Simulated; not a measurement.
# Ni4F12, a composed functional: a self-consistent calculation at fixed positions

Program: an electronic-structure code (development build), plane waves with its own PAW datasets. The cell is a slab in vacuum. It was generated, and needn't be a real material.

## Input

Lengths are in Å, energies in eV and positions fractional. Keys for the starting density, mixing and convergence are left out.

```yaml
crystal:
  lattice:
    - [4.866422, 0.0, 0.0]
    - [2.406868, 4.121962, 0.0]
    - [0.0, 0.0, 24.68998284]
  atoms:
    - { symbol: Ni, position: [0.20707, 0.214021, 0.48143196] }
    - { symbol: Ni, position: [0.911163, 0.845647, 0.65573083] }
    - { symbol: Ni, position: [0.880509, 0.873213, 0.39557906] }
    - { symbol: Ni, position: [0.588246, 0.52132, 0.57550463] }
    - { symbol: F, position: [0.166778, 0.578862, 0.34426917] }
    - { symbol: F, position: [0.879402, 0.215408, 0.52637698] }
    - { symbol: F, position: [0.882116, 0.196102, 0.34845428] }
    - { symbol: F, position: [0.553641, 0.895048, 0.52372771] }
    - { symbol: F, position: [0.576157, 0.876273, 0.35529775] }
    - { symbol: F, position: [0.221091, 0.545621, 0.5236682] }
    - { symbol: F, position: [0.54214, 0.218206, 0.43685643] }
    - { symbol: F, position: [0.234792, 0.864772, 0.61173557] }
    - { symbol: F, position: [0.885786, 0.568592, 0.43387983] }
    - { symbol: F, position: [0.603853, 0.202963, 0.60661641] }
    - { symbol: F, position: [0.202104, 0.881302, 0.43928748] }
    - { symbol: F, position: [0.845048, 0.591057, 0.61039069] }
kpoints:
  mp_grid: { grid: [4, 5, 1], shift: [0.5, 0.5, 0.0] }
magnetization:
  spin_polarized: false
scf:
  occupations: { method: fermi_dirac, width: 0.1198 }
  lower_state_search: "off"
hamiltonian:
  pseudopotentials: { kind: paw }
  xc: { exchange: { rpw86: 0.61, rpbe: 0.39 }, correlation: lda }
efield:
  axis: 3
  dipole_correction: true
  amplitude: 0.026
basis:
  ecutwfc: 420
```

## Result

- Free energy: -33414.6957 eV per cell, -2088.4185 eV per atom (its zero depends on the PAW datasets)
- Energy extrapolated to zero smearing: -33414.3706 eV per cell
- Valence electrons: 156
- k-points at the start of the run: 10
- Spin: not polarised

Electrons near each atom are the smooth valence density's integral over a sphere (radii in Å: Ni 1.38, F 0.96). The spheres may overlap, only waves up to 11 Å⁻¹ are summed, and the values aren't ionic charges.

| Atom | Electrons |
|---|---|
| Ni 1 | 17.90 |
| Ni 2 | 17.57 |
| Ni 3 | 18.78 |
| Ni 4 | 19.11 |
| F 5 | 6.50 |
| F 6 | 6.68 |
| F 7 | 6.49 |
| F 8 | 6.65 |
| F 9 | 6.56 |
| F 10 | 6.65 |
| F 11 | 6.65 |
| F 12 | 6.70 |
| F 13 | 6.73 |
| F 14 | 6.79 |
| F 15 | 6.68 |
| F 16 | 6.84 |

Long-wave Fourier components of the smooth valence density, as its integral over the cell times exp(-iG·r), in electrons:

| h k l | d, Å | Re | Im |
|---|---|---|---|
| 0 0 1 | 24.690 | -126 | 1.34 |
| 0 0 2 | 12.345 | 56.8 | -1.81 |
| 0 0 3 | 8.230 | 8.13 | 1.19 |
| 0 0 4 | 6.173 | -35.0 | 0.20 |
| 0 0 5 | 4.938 | 22.8 | -1.99 |
| 1 0 0 | 4.202 | 16.6 | 16.0 |
| 1 1 0 | 4.179 | 0.02 | 16.7 |
| 1 0 1 | 4.143 | -15.0 | -13.3 |
| 1 0 -1 | 4.143 | -2.71 | -3.63 |
| 0 1 0 | 4.122 | 9.62 | 14.3 |
| 1 1 1 | 4.120 | 3.79 | 1.52 |
| 1 1 -1 | 4.120 | -0.34 | -15.9 |
| 0 0 6 | 4.115 | 3.06 | 3.76 |
| 0 1 1 | 4.066 | -11.4 | -11.7 |

This state isn't known to be the ground state.
